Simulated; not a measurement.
# Y2Nb2O8, r2SCAN: a self-consistent calculation at fixed positions

Program: an electronic-structure code (development build), plane waves with its own PAW datasets. The cell is strained, with displaced atoms. It was generated, and needn't be a real material.

## Input

Lengths are in Å, energies in eV and positions fractional. Keys for the starting density, mixing and convergence are left out.

```yaml
crystal:
  lattice:
    - [-0.144874, 5.65947, 3.633815]
    - [3.780395, 0.012855, 3.628943]
    - [4.023925, -0.04498, -3.550577]
  atoms:
    - { symbol: "Y", position: [0.735633, 0.636685, 0.117931] }
    - { symbol: "Y", position: [0.24445, 0.378935, 0.873756] }
    - { symbol: Nb, position: [0.717465, 0.153973, 0.611058] }
    - { symbol: Nb, position: [0.292707, 0.845392, 0.395392] }
    - { symbol: O, position: [0.557718, 0.423937, 0.778402] }
    - { symbol: O, position: [0.5723, 0.000246, 0.274111] }
    - { symbol: O, position: [0.433739, 0.571077, 0.2065] }
    - { symbol: O, position: [0.443554, 0.004218, 0.713217] }
    - { symbol: O, position: [0.923255, 0.30094, 0.559975] }
    - { symbol: O, position: [0.931765, 0.77508, 0.873071] }
    - { symbol: O, position: [0.083069, 0.713873, 0.445227] }
    - { symbol: O, position: [0.083205, 0.198447, 0.14375] }
kpoints:
  mp_grid: { grid: [3, 4, 4], shift: [0.5, 0.5, 0.0] }
magnetization:
  spin_polarized: false
scf:
  occupations: { method: fermi_dirac }
  lower_state_search: "off"
hamiltonian:
  pseudopotentials: { kind: paw }
  xc: r2scan
basis:
  ecutwfc: 500
```

## Result

- Free energy: -21415.1370 eV per cell, -1784.5947 eV per atom (its zero depends on the PAW datasets)
- Energy extrapolated to zero smearing: -21415.1370 eV per cell
- Valence electrons: 96
- k-points at the start of the run: 24
- Spin: not polarised

Electrons near each atom are the smooth valence density's integral over a sphere (radii in Å: Y 1.40, Nb 1.40, O 0.95). The spheres may overlap, only waves up to 11 Å⁻¹ are summed, and the values aren't ionic charges.

| Atom | Electrons |
|---|---|
| Y 1 | 8.81 |
| Y 2 | 8.81 |
| Nb 3 | 11.59 |
| Nb 4 | 11.85 |
| O 5 | 5.77 |
| O 6 | 5.73 |
| O 7 | 5.77 |
| O 8 | 5.74 |
| O 9 | 5.75 |
| O 10 | 5.71 |
| O 11 | 5.76 |
| O 12 | 5.75 |

Long-wave Fourier components of the smooth valence density, as the integral over the cell of the density times exp(-iG·r), in electrons:

| h k l | d, Å | Re | Im |
|---|---|---|---|
| 1 0 0 | 5.630 | -6.09 | -0.33 |
| 1 0 -1 | 4.863 | 6.56 | -0.33 |
| 0 0 1 | 4.799 | -6.31 | 0.39 |
| 1 1 0 | 4.749 | 2.46 | 0.35 |
| 0 1 0 | 4.726 | 0.94 | 0.63 |
| 0 1 1 | 3.901 | 2.10 | -0.51 |
| 1 1 -1 | 3.591 | 0.11 | 1.06 |
| 1 -1 -1 | 3.218 | 24.3 | 1.61 |
| 1 1 1 | 3.195 | -25.5 | 0.28 |
| 2 0 -1 | 3.097 | 6.11 | -2.12 |
| 2 1 0 | 3.057 | -6.12 | -0.49 |
| 2 1 -1 | 3.049 | 23.0 | -0.18 |
| 1 0 1 | 3.048 | -5.67 | 0.63 |
| 1 -1 0 | 3.039 | -7.33 | 0.69 |

This state isn't known to be the ground state.
